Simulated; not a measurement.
# Ti2Al4O8, r2SCAN: a self-consistent calculation at fixed positions

Program: an electronic-structure code (development build), plane waves with its own PAW datasets. The cell is a known structure type with other elements put in, then strained and with its atoms displaced. It was generated, and needn't be a real material.

## Input

Lengths are in Å, energies in eV and positions fractional. Keys for the starting density, mixing and convergence are left out.

```yaml
crystal:
  lattice:
    - [4.851917, 0.05699, 0.009957]
    - [-2.376604, 4.23808, -0.0823]
    - [0.016747, -0.150164, 8.257765]
  atoms:
    - { symbol: Ti, position: [0.996963, 0.025021, 0.257212] }
    - { symbol: Ti, position: [0.004812, 0.01257, 0.737205] }
    - { symbol: Al, position: [0.35456, 0.671908, 0.048098] }
    - { symbol: Al, position: [0.64796, 0.32149, 0.5614] }
    - { symbol: Al, position: [0.329091, 0.655022, 0.447644] }
    - { symbol: Al, position: [0.666525, 0.362654, 0.943869] }
    - { symbol: O, position: [0.301326, 0.626649, 0.258815] }
    - { symbol: O, position: [0.65782, 0.323891, 0.757069] }
    - { symbol: O, position: [0.697549, 0.00228, 0.003794] }
    - { symbol: O, position: [0.63319, 0.645916, 0.488622] }
    - { symbol: O, position: [0.98773, 0.637887, 0.993012] }
    - { symbol: O, position: [0.336311, 0.983323, 0.503944] }
    - { symbol: O, position: [0.324241, 0.306381, 0.003939] }
    - { symbol: O, position: [0.007601, 0.341461, 0.491765] }
kpoints:
  mp_grid: { grid: [4, 4, 2], shift: [0.5, 0.5, 0.0] }
magnetization:
  spin_polarized: false
scf:
  occupations: { method: fermi_dirac }
  lower_state_search: "off"
hamiltonian:
  pseudopotentials: { kind: paw }
  xc: r2scan
basis:
  ecutwfc: 500
```

## Result

- Free energy: -11728.6163 eV per cell, -837.7583 eV per atom (its zero depends on the PAW datasets)
- Energy extrapolated to zero smearing: -11728.3820 eV per cell
- Valence electrons: 84
- k-points at the start of the run: 16
- Spin: not polarised

Electrons near each atom are the smooth valence density's integral over a sphere (radii in Å: Ti 1.40, Al 1.40, O 0.95). The spheres may overlap, only waves up to 11 Å⁻¹ are summed, and the values aren't ionic charges.

| Atom | Electrons |
|---|---|
| Ti 1 | 10.25 |
| Ti 2 | 10.28 |
| Al 3 | 4.68 |
| Al 4 | 5.36 |
| Al 5 | 7.35 |
| Al 6 | 6.57 |
| O 7 | 5.94 |
| O 8 | 6.02 |
| O 9 | 5.80 |
| O 10 | 5.97 |
| O 11 | 5.96 |
| O 12 | 5.96 |
| O 13 | 5.92 |
| O 14 | 5.91 |

Long-wave Fourier components of the smooth valence density, as its integral over the cell times exp(-iG·r), in electrons:

| h k l | d, Å | Re | Im |
|---|---|---|---|
| 0 0 1 | 8.254 | -1.35 | -0.41 |
| 0 1 0 | 4.264 | 8.12 | -3.74 |
| 1 0 0 | 4.260 | 10.7 | -0.90 |
| 1 -1 0 | 4.175 | 10.2 | 2.97 |
| 0 0 2 | 4.127 | 7.30 | 1.47 |
| 0 1 -1 | 3.845 | -8.87 | -3.02 |
| 1 0 -1 | 3.807 | 10.7 | 3.14 |
| 1 0 1 | 3.764 | -8.48 | 1.20 |
| 1 -1 1 | 3.758 | 12.0 | -1.93 |
| 0 1 1 | 3.733 | 8.20 | 0.09 |
| 1 -1 -1 | 3.693 | -11.8 | -0.69 |
| 0 1 -2 | 3.021 | -9.84 | 4.57 |
| 1 0 -2 | 2.985 | -10.4 | 0.44 |
| 1 -1 2 | 2.967 | -10.8 | -1.75 |

This state isn't known to be the ground state.
